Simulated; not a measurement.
# Pt2Ce2, PBE: a self-consistent calculation at fixed positions

Program: an electronic-structure code (development build), plane waves with its own PAW datasets. The cell matches entry 1539783 of the Crystallography Open Database, at 0.985 times its volume per atom.

## Input

Lengths are in Å, energies in eV and positions fractional. Keys for the starting density, mixing and convergence are left out.

```yaml
crystal:
  lattice:
    - [1.93208103, 5.394804, 0.0]
    - [1.93208103, -5.394804, 0.0]
    - [0.0, 0.0, -4.49293404]
  atoms:
    - { symbol: Pt, position: [0.414, 0.586, 0.75] }
    - { symbol: Pt, position: [0.586, 0.414, 0.25] }
    - { symbol: Ce, position: [0.1362, 0.8638, 0.75] }
    - { symbol: Ce, position: [0.8638, 0.1362, 0.25] }
kpoints:
  mp_grid: { grid: [5, 5, 4], shift: [0.5, 0.5, 0.5] }
magnetization:
  spin_polarized: true
scf:
  occupations: { method: fermi_dirac }
hamiltonian:
  pseudopotentials: { kind: paw }
  xc: pbe
basis:
  ecutwfc: 420
```

## Result

- Free energy: -38201.6046 eV per cell, -9550.4011 eV per atom (its zero depends on the PAW datasets)
- Energy extrapolated to zero smearing: -38201.4153 eV per cell
- Valence electrons: 60
- k-points at the start of the run: 18
- Spin: collinear
- Total spin moment of the cell: about 1.4 μB

Electrons near each atom are the smooth valence density's integral over a sphere (radii in Å: Pt 1.40, Ce 1.40). The spheres may overlap, only waves up to 11 Å⁻¹ are summed, and the values aren't ionic charges. The spin moments are the program's own, from other spheres that don't overlap.

| Atom | Electrons | Spin moment, μB |
|---|---|---|
| Pt 1 | 17.05 | -0.02 |
| Pt 2 | 17.05 | -0.02 |
| Ce 3 | 9.39 | 0.58 |
| Ce 4 | 9.39 | 0.58 |

Long-wave Fourier components of the smooth valence density, as its integral over the cell times exp(-iG·r), in electrons:

| h k l | d, Å | Re | Im |
|---|---|---|---|
| 1 -1 0 | 5.395 | 12.0 | 0.00 |
| 1 0 0 | 3.638 | -13.8 | 0.00 |
| 0 1 0 | 3.638 | -13.8 | 0.00 |
| 1 -1 1 | 3.452 | -10.4 | 0.00 |
| 1 -1 -1 | 3.452 | 10.4 | 0.00 |
| 1 0 1 | 2.827 | 16.8 | 0.00 |
| 1 0 -1 | 2.827 | -16.8 | 0.00 |
| 0 1 1 | 2.827 | -16.8 | 0.00 |
| 0 1 -1 | 2.827 | 16.8 | 0.00 |
| 2 -2 0 | 2.697 | -18.2 | 0.00 |
| 2 -1 0 | 2.633 | -4.92 | 0.00 |
| 1 -2 0 | 2.633 | -4.92 | 0.00 |
| 2 -2 1 | 2.313 | -14.6 | 0.00 |
| 2 -2 -1 | 2.313 | 14.6 | 0.00 |

This state isn't known to be the ground state. An open f shell has many self-consistent states, and a run often ends in a higher one.
